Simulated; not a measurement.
# O2S2La2Cu2, PBEsol: a self-consistent calculation at fixed positions

Program: an electronic-structure code (development build), plane waves with its own PAW datasets. The cell matches entry 1532334 of the Crystallography Open Database, at 0.990 times its volume per atom.

## Input

Lengths are in Å, energies in eV and positions fractional. Keys for the starting density, mixing and convergence are left out.

```yaml
crystal:
  lattice:
    - [3.982863, 0.0, 0.0]
    - [0.0, 3.982863, 0.0]
    - [0.0, 0.0, 8.488898]
  atoms:
    - { symbol: O, position: [0.25, 0.75, 0.0] }
    - { symbol: O, position: [0.75, 0.25, 0.0] }
    - { symbol: S, position: [0.25, 0.25, 0.661] }
    - { symbol: S, position: [0.75, 0.75, 0.339] }
    - { symbol: La, position: [0.25, 0.25, 0.1478] }
    - { symbol: La, position: [0.75, 0.75, 0.8522] }
    - { symbol: Cu, position: [0.25, 0.75, 0.5], spin: 1, spin_axis: [0.98656, -0.14646, 0.0724] }
    - { symbol: Cu, position: [0.75, 0.25, 0.5], spin: 1, spin_axis: [0.69234, -0.3464, -0.63299] }
kpoints:
  mp_grid: { grid: [5, 5, 2], shift: [0.5, 0.5, 0.0] }
magnetization:
  noncollinear: true
  spin_orbit: false
scf:
  occupations: { method: fermi_dirac }
hamiltonian:
  pseudopotentials: { kind: paw }
  xc: pbesol
basis:
  ecutwfc: 420
```

## Result

- Free energy: -28403.2412 eV per cell, -3550.4051 eV per atom (its zero depends on the PAW datasets)
- Energy extrapolated to zero smearing: -28403.2412 eV per cell
- Valence electrons: 84
- k-points at the start of the run: 12
- Spin: spinor wavefunctions, with every site's spin moment under 0.01 μB

Electrons near each atom are the smooth valence density's integral over a sphere (radii in Å: O 0.95, S 1.32, La 1.40, Cu 1.40). The spheres may overlap, only waves up to 11 Å⁻¹ are summed, and the values aren't ionic charges.

| Atom | Electrons |
|---|---|
| O 1 | 5.71 |
| O 2 | 5.71 |
| S 3 | 5.42 |
| S 4 | 5.42 |
| La 5 | 8.33 |
| La 6 | 8.33 |
| Cu 7 | 18.60 |
| Cu 8 | 18.60 |

Long-wave Fourier components of the smooth valence density, as its integral over the cell times exp(-iG·r), in electrons:

| h k l | d, Å | Re | Im |
|---|---|---|---|
| 0 0 1 | 8.489 | -19.3 | 0.00 |
| 0 0 2 | 4.244 | 36.4 | 0.00 |
| 0 1 1 | 3.606 | -2.64 | 0.00 |
| 0 1 -1 | 3.606 | 2.64 | 0.00 |
| 1 0 1 | 3.606 | -2.64 | 0.00 |
| 1 0 -1 | 3.606 | 2.64 | 0.00 |
| 0 1 2 | 2.904 | -11.8 | 0.00 |
| 0 1 -2 | 2.904 | 11.8 | 0.00 |
| 1 0 2 | 2.904 | -11.8 | 0.00 |
| 1 0 -2 | 2.904 | 11.8 | 0.00 |
| 0 0 3 | 2.830 | -21.8 | 0.00 |
| 1 1 0 | 2.816 | 25.1 | 0.00 |
| 1 -1 0 | 2.816 | -25.1 | 0.00 |
| 1 1 1 | 2.673 | -20.9 | 0.00 |

This state isn't known to be the ground state.
